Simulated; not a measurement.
# TiS, a composed functional: a self-consistent calculation at fixed positions

Program: an electronic-structure code (development build), plane waves with its own PAW datasets. The cell is a known structure type with other elements put in, at an estimated volume. It was generated, and needn't be a real material.

## Input

Lengths are in Å, energies in eV and positions fractional. Keys for the starting density, mixing and convergence are left out.

```yaml
crystal:
  lattice:
    - [0.0, 2.691353, 2.691353]
    - [2.691353, 0.0, 2.691353]
    - [2.691353, 2.691353, 0.0]
  atoms:
    - { symbol: Ti, position: [0.0, 0.0, 0.0], spin: 1.0 }
    - { symbol: S, position: [0.25, 0.25, 0.25] }
kpoints:
  mp_grid: { grid: [6, 6, 6], shift: [0, 0, 0] }
magnetization:
  spin_polarized: true
scf:
  occupations: { method: fermi_dirac, width: 0.0599 }
hamiltonian:
  pseudopotentials: { kind: paw }
  xc: { preset: r2scan0, exx: 0.174 }
basis:
  ecutwfc: 500
```

## Result

- Free energy: -3411.2767 eV per cell, -1705.6384 eV per atom (its zero depends on the PAW datasets)
- Energy extrapolated to zero smearing: -3411.2754 eV per cell
- Valence electrons: 18
- k-points at the start of the run: 16
- Spin: collinear
- Total spin moment of the cell: about 2.0 μB

Electrons near each atom are the smooth valence density's integral over a sphere (radii in Å: Ti 1.40, S 1.32). The spheres may overlap, only waves up to 11 Å⁻¹ are summed, and the values aren't ionic charges. The spin moments are the program's own, from other spheres that don't overlap.

| Atom | Electrons | Spin moment, μB |
|---|---|---|
| Ti 1 | 11.17 | 1.33 |
| S 2 | 5.74 | -0.02 |

Long-wave Fourier components of the smooth valence density, as its integral over the cell times exp(-iG·r), in electrons:

| h k l | d, Å | Re | Im |
|---|---|---|---|
| 0 0 1 | 3.108 | 7.51 | -2.89 |
| 0 1 0 | 3.108 | 7.51 | -2.89 |
| 1 0 0 | 3.108 | 7.51 | -2.89 |
| 1 1 1 | 3.108 | 7.51 | 2.89 |
| 0 1 1 | 2.691 | 4.60 | 0.00 |
| 1 0 1 | 2.691 | 4.54 | 0.00 |
| 1 1 0 | 2.691 | 4.60 | 0.00 |
| 0 1 -1 | 1.903 | 5.16 | 0.00 |
| 1 0 -1 | 1.903 | 5.23 | 0.00 |
| 1 1 2 | 1.903 | 5.16 | 0.00 |
| 1 -1 0 | 1.903 | 5.16 | 0.00 |
| 1 2 1 | 1.903 | 5.23 | 0.00 |
| 2 1 1 | 1.903 | 5.16 | 0.00 |
| 0 1 2 | 1.623 | 3.55 | 0.07 |

This state isn't known to be the ground state. A hybrid can settle in a wrong state on a partly filled d or f shell, so these values are doubtful.
